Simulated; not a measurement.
# Ca8In4, r2SCAN with spin-orbit coupling: a self-consistent calculation at fixed positions

Program: an electronic-structure code (development build), plane waves with its own PAW datasets. The cell is strained, with displaced atoms. It was generated, and needn't be a real material.

## Input

Lengths are in Å, energies in eV and positions fractional. Keys for the starting density, mixing and convergence are left out.

```yaml
crystal:
  lattice:
    - [7.238999, 0.011245, -0.175344]
    - [0.008302, 5.250115, -0.095308]
    - [-0.240782, -0.177261, 10.393711]
  atoms:
    - { symbol: Ca, position: [0.044681, 0.255711, 0.677853] }
    - { symbol: Ca, position: [0.495387, 0.70202, 0.190513] }
    - { symbol: Ca, position: [0.54351, 0.26173, 0.782324] }
    - { symbol: Ca, position: [0.92126, 0.765373, 0.306175] }
    - { symbol: In, position: [0.275745, 0.220454, 0.396555] }
    - { symbol: In, position: [0.340859, 0.81075, 0.860026] }
    - { symbol: In, position: [0.698442, 0.306697, 0.101028] }
    - { symbol: In, position: [0.787368, 0.745353, 0.60101] }
    - { symbol: Ca, position: [0.167609, 0.186037, 0.058869] }
    - { symbol: Ca, position: [0.350164, 0.692422, 0.558108] }
    - { symbol: Ca, position: [0.675167, 0.248266, 0.437916] }
    - { symbol: Ca, position: [0.812165, 0.752617, 0.918417] }
kpoints:
  mp_grid: { grid: [3, 4, 2], shift: [0.0, 0.5, 0.0] }
magnetization:
  noncollinear: true
  spin_orbit: true
scf:
  occupations: { method: cold, width: 0.2839 }
hamiltonian:
  pseudopotentials: { kind: paw_fr }
  xc: r2scan
basis:
  ecutwfc: 500
```

## Result

- Free energy: -36980.9014 eV per cell, -3081.7418 eV per atom (its zero depends on the PAW datasets)
- Energy extrapolated to zero smearing: -36980.9095 eV per cell
- Valence electrons: 132
- k-points at the start of the run: 12
- Spin: spinor wavefunctions, with every site's spin moment under 0.01 μB

Electrons near each atom are the smooth valence density's integral over a sphere (radii in Å: Ca 1.40, In 1.40). The spheres may overlap, only waves up to 11 Å⁻¹ are summed, and the values aren't ionic charges.

| Atom | Electrons |
|---|---|
| Ca 1 | 8.34 |
| Ca 2 | 8.43 |
| Ca 3 | 8.40 |
| Ca 4 | 8.34 |
| In 5 | 11.50 |
| In 6 | 11.50 |
| In 7 | 11.53 |
| In 8 | 11.53 |
| Ca 9 | 8.32 |
| Ca 10 | 8.43 |
| Ca 11 | 8.45 |
| Ca 12 | 8.36 |

Long-wave Fourier components of the smooth valence density, as its integral over the cell times exp(-iG·r), in electrons:

| h k l | d, Å | Re | Im |
|---|---|---|---|
| 0 0 1 | 10.380 | -4.54 | 3.13 |
| 1 0 0 | 7.233 | -11.8 | 6.16 |
| 1 0 -1 | 6.071 | -6.08 | 1.95 |
| 1 0 1 | 5.807 | -0.87 | 2.05 |
| 0 1 0 | 5.248 | -0.03 | -0.19 |
| 0 0 2 | 5.190 | 4.81 | -1.20 |
| 0 1 -1 | 4.751 | 11.6 | -2.03 |
| 0 1 1 | 4.618 | -6.62 | 2.79 |
| 1 0 -2 | 4.314 | -11.5 | 5.41 |
| 1 1 0 | 4.251 | -1.75 | -8.19 |
| 1 -1 0 | 4.244 | 10.9 | -8.33 |
| 1 0 2 | 4.125 | 14.1 | -3.90 |
| 1 1 -1 | 4.014 | 5.67 | -8.96 |
| 1 -1 1 | 3.929 | -12.3 | -9.07 |

This state isn't known to be the ground state.
